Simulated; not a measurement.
# Pt8Gd4, PBE: a self-consistent calculation at fixed positions

Program: an electronic-structure code (development build), plane waves with its own PAW datasets. The cell matches entry 1522996 of the Crystallography Open Database, at 1.003 times its volume per atom.

## Input

Lengths are in Å, energies in eV and positions fractional. Keys for the starting density, mixing and convergence are left out.

```yaml
crystal:
  lattice:
    - [0.0, 3.82123619, 3.82123619]
    - [3.82123619, 0.0, 3.82123619]
    - [7.64247239, 7.64247239, 0.0]
  atoms:
    - { symbol: Pt, position: [0.625, 0.625, 0.3125] }
    - { symbol: Pt, position: [0.625, 0.625, 0.8125] }
    - { symbol: Pt, position: [0.125, 0.625, 0.3125] }
    - { symbol: Pt, position: [0.125, 0.625, 0.8125] }
    - { symbol: Pt, position: [0.625, 0.625, 0.0625] }
    - { symbol: Pt, position: [0.625, 0.625, 0.5625] }
    - { symbol: Pt, position: [0.625, 0.125, 0.3125] }
    - { symbol: Pt, position: [0.625, 0.125, 0.8125] }
    - { symbol: Gd, position: [0.0, 0.0, 0.0] }
    - { symbol: Gd, position: [0.0, 0.0, 0.5] }
    - { symbol: Gd, position: [0.25, 0.25, 0.125] }
    - { symbol: Gd, position: [0.25, 0.25, 0.625] }
kpoints:
  mp_grid: { grid: [4, 4, 2], shift: [0.0, 0.0, 0.5] }
magnetization:
  spin_polarized: true
scf:
  occupations: { method: fermi_dirac }
hamiltonian:
  pseudopotentials: { kind: paw }
  xc: pbe
basis:
  ecutwfc: 420
```

## Result

- Free energy: -137526.1174 eV per cell, -11460.5098 eV per atom (its zero depends on the PAW datasets)
- Energy extrapolated to zero smearing: -137526.0000 eV per cell
- Valence electrons: 216
- k-points at the start of the run: 16 (the crystal's symmetry wasn't imposed)
- Spin: collinear

Electrons near each atom are the smooth valence density's integral over a sphere (radii in Å: Pt 1.40, Gd 1.40). The spheres may overlap, only waves up to 11 Å⁻¹ are summed, and the values aren't ionic charges. The spin moments are the program's own, from other spheres that don't overlap.

| Atom | Electrons | Spin moment, μB |
|---|---|---|
| Pt 1 | 17.14 | 0.01 |
| Pt 2 | 17.14 | -0.01 |
| Pt 3 | 17.14 | 0.01 |
| Pt 4 | 17.14 | -0.01 |
| Pt 5 | 17.14 | 0.00 |
| Pt 6 | 17.14 | 0.00 |
| Pt 7 | 17.14 | 0.01 |
| Pt 8 | 17.14 | -0.01 |
| Gd 9 | 15.77 | 6.95 |
| Gd 10 | 15.77 | -6.95 |
| Gd 11 | 15.77 | -6.95 |
| Gd 12 | 15.77 | 6.95 |

Long-wave Fourier components of the smooth valence density, as its integral over the cell times exp(-iG·r), in electrons:

| h k l | d, Å | Re | Im |
|---|---|---|---|
| 0 0 2 | 4.412 | -12.9 | 12.9 |
| 1 1 2 | 4.412 | -13.0 | -13.0 |
| 0 1 0 | 4.412 | -13.0 | 13.0 |
| 1 0 0 | 4.412 | -13.0 | 13.0 |
| 1 1 4 | 2.702 | 37.5 | 0.00 |
| 0 1 -2 | 2.702 | 37.5 | 0.00 |
| 1 0 -2 | 2.702 | 37.5 | 0.00 |
| 1 -1 0 | 2.702 | 37.5 | 0.00 |
| 1 2 2 | 2.702 | 37.5 | 0.00 |
| 2 1 2 | 2.702 | 37.5 | 0.00 |
| 0 1 4 | 2.304 | 38.5 | 38.5 |
| 1 0 4 | 2.304 | 38.5 | 38.5 |
| 1 2 4 | 2.304 | 38.4 | -38.4 |
| 2 1 4 | 2.304 | 38.4 | -38.4 |

This state isn't known to be the ground state.
